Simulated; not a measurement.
# Si4Hf4, PBE: a self-consistent calculation at fixed positions

Program: an electronic-structure code (development build), plane waves with its own PAW datasets. The cell is strained, with displaced atoms. It was generated, and needn't be a real material.

## Input

Lengths are in Å, energies in eV and positions fractional. Keys for the starting density, mixing and convergence are left out.

```yaml
crystal:
  lattice:
    - [6.846425, 0.063101, 0.020202]
    - [0.03455, 3.774494, 0.038108]
    - [0.015317, 0.052767, 5.262711]
  atoms:
    - { symbol: Si, position: [0.074108, 0.219204, 0.635716] }
    - { symbol: Si, position: [0.444434, 0.746058, 0.121858] }
    - { symbol: Si, position: [0.552428, 0.271448, 0.871265] }
    - { symbol: Si, position: [0.96976, 0.749894, 0.362327] }
    - { symbol: Hf, position: [0.165507, 0.223668, 0.119842] }
    - { symbol: Hf, position: [0.326236, 0.72465, 0.599785] }
    - { symbol: Hf, position: [0.678546, 0.269035, 0.390953] }
    - { symbol: Hf, position: [0.828343, 0.774638, 0.861393] }
kpoints:
  mp_grid: { grid: [3, 5, 4], shift: [0.5, 0.0, 0.5] }
magnetization:
  spin_polarized: false
scf:
  occupations: { method: fermi_dirac, width: 0.0419 }
  lower_state_search: "off"
hamiltonian:
  pseudopotentials: { kind: paw }
  xc: pbe
basis:
  ecutwfc: 420
```

## Result

- Free energy: -65434.3428 eV per cell, -8179.2929 eV per atom (its zero depends on the PAW datasets)
- Energy extrapolated to zero smearing: -65434.3358 eV per cell
- Valence electrons: 120
- k-points at the start of the run: 30
- Spin: not polarised

Electrons near each atom are the smooth valence density's integral over a sphere (radii in Å: Si 1.40, Hf 1.40). The spheres may overlap, only waves up to 11 Å⁻¹ are summed, and the values aren't ionic charges.

| Atom | Electrons |
|---|---|
| Si 1 | 3.89 |
| Si 2 | 3.80 |
| Si 3 | 3.81 |
| Si 4 | 3.84 |
| Hf 5 | 24.20 |
| Hf 6 | 24.22 |
| Hf 7 | 24.04 |
| Hf 8 | 24.09 |

Long-wave Fourier components of the smooth valence density, as its integral over the cell times exp(-iG·r), in electrons:

| h k l | d, Å | Re | Im |
|---|---|---|---|
| 1 0 0 | 6.846 | 1.98 | -0.13 |
| 0 0 1 | 5.262 | -4.46 | 0.86 |
| 1 0 1 | 4.183 | 19.8 | -0.35 |
| 1 0 -1 | 4.161 | 26.9 | -0.67 |
| 0 1 0 | 3.773 | 0.89 | -0.02 |
| 2 0 0 | 3.423 | -37.6 | -0.70 |
| 1 1 0 | 3.330 | 6.74 | -0.61 |
| 1 -1 0 | 3.279 | 4.74 | 1.24 |
| 0 1 1 | 3.096 | -35.7 | -2.19 |
| 0 1 -1 | 3.038 | 50.4 | -1.88 |
| 2 0 1 | 2.877 | -31.3 | -3.16 |
| 2 0 -1 | 2.862 | 39.5 | -1.55 |
| 1 1 1 | 2.841 | -50.7 | -3.42 |
| 1 -1 -1 | 2.802 | 45.3 | -2.93 |

This state isn't known to be the ground state.
